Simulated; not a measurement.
# Ru4Pb2, r2SCAN: a self-consistent calculation at fixed positions

Program: an electronic-structure code (development build), plane waves with its own PAW datasets. The cell is a known structure type with other elements put in, at an estimated volume. It was generated, and needn't be a real material.

## Input

Lengths are in Å, energies in eV and positions fractional. Keys for the starting density, mixing and convergence are left out.

```yaml
crystal:
  lattice:
    - [0.0, 4.515256, 0.0]
    - [3.502218, -2.257628, 3.926729]
    - [3.502218, 2.257628, -3.926729]
  atoms:
    - { symbol: Ru, position: [0.33, 0.28, 0.12] }
    - { symbol: Ru, position: [0.33, 0.88, 0.72] }
    - { symbol: Ru, position: [0.67, 0.12, 0.28] }
    - { symbol: Ru, position: [0.67, 0.72, 0.88] }
    - { symbol: Pb, position: [0.895, 0.645, 0.355] }
    - { symbol: Pb, position: [0.105, 0.355, 0.645] }
kpoints:
  mp_grid: { grid: [5, 4, 4], shift: [0.5, 0.0, 0.0] }
magnetization:
  spin_polarized: false
scf:
  occupations: { method: gaussian, width: 0.0597 }
  lower_state_search: "off"
hamiltonian:
  pseudopotentials: { kind: paw }
  xc: r2scan
basis:
  ecutwfc: 500
```

## Result

- Free energy: -47399.1422 eV per cell, -7899.8570 eV per atom (its zero depends on the PAW datasets)
- Energy extrapolated to zero smearing: -47399.1360 eV per cell
- Valence electrons: 92
- k-points at the start of the run: 27
- Spin: not polarised

Electrons near each atom are the smooth valence density's integral over a sphere (radii in Å: Ru 1.40, Pb 1.40). The spheres may overlap, only waves up to 11 Å⁻¹ are summed, and the values aren't ionic charges.

| Atom | Electrons |
|---|---|
| Ru 1 | 15.00 |
| Ru 2 | 15.00 |
| Ru 3 | 15.00 |
| Ru 4 | 15.00 |
| Pb 5 | 12.08 |
| Pb 6 | 12.08 |

Long-wave Fourier components of the smooth valence density, as its integral over the cell times exp(-iG·r), in electrons:

| h k l | d, Å | Re | Im |
|---|---|---|---|
| 0 0 1 | 5.227 | 0.95 | 0.00 |
| 0 1 0 | 5.227 | 0.95 | 0.00 |
| 0 1 -1 | 3.927 | 20.5 | 0.00 |
| 1 0 0 | 3.914 | -7.76 | 0.00 |
| 1 -1 1 | 3.914 | 7.76 | 0.00 |
| 0 1 1 | 3.502 | -18.1 | 0.00 |
| 1 0 -1 | 2.729 | -22.2 | 0.00 |
| 1 1 0 | 2.729 | -22.2 | 0.00 |
| 1 -2 1 | 2.729 | 22.2 | 0.00 |
| 1 -1 2 | 2.729 | 22.2 | 0.00 |
| 0 0 2 | 2.614 | -17.8 | 0.00 |
| 0 2 0 | 2.614 | -17.8 | 0.00 |
| 1 0 2 | 2.610 | -23.1 | 0.00 |
| 1 1 1 | 2.610 | 23.1 | 0.00 |

This state isn't known to be the ground state.
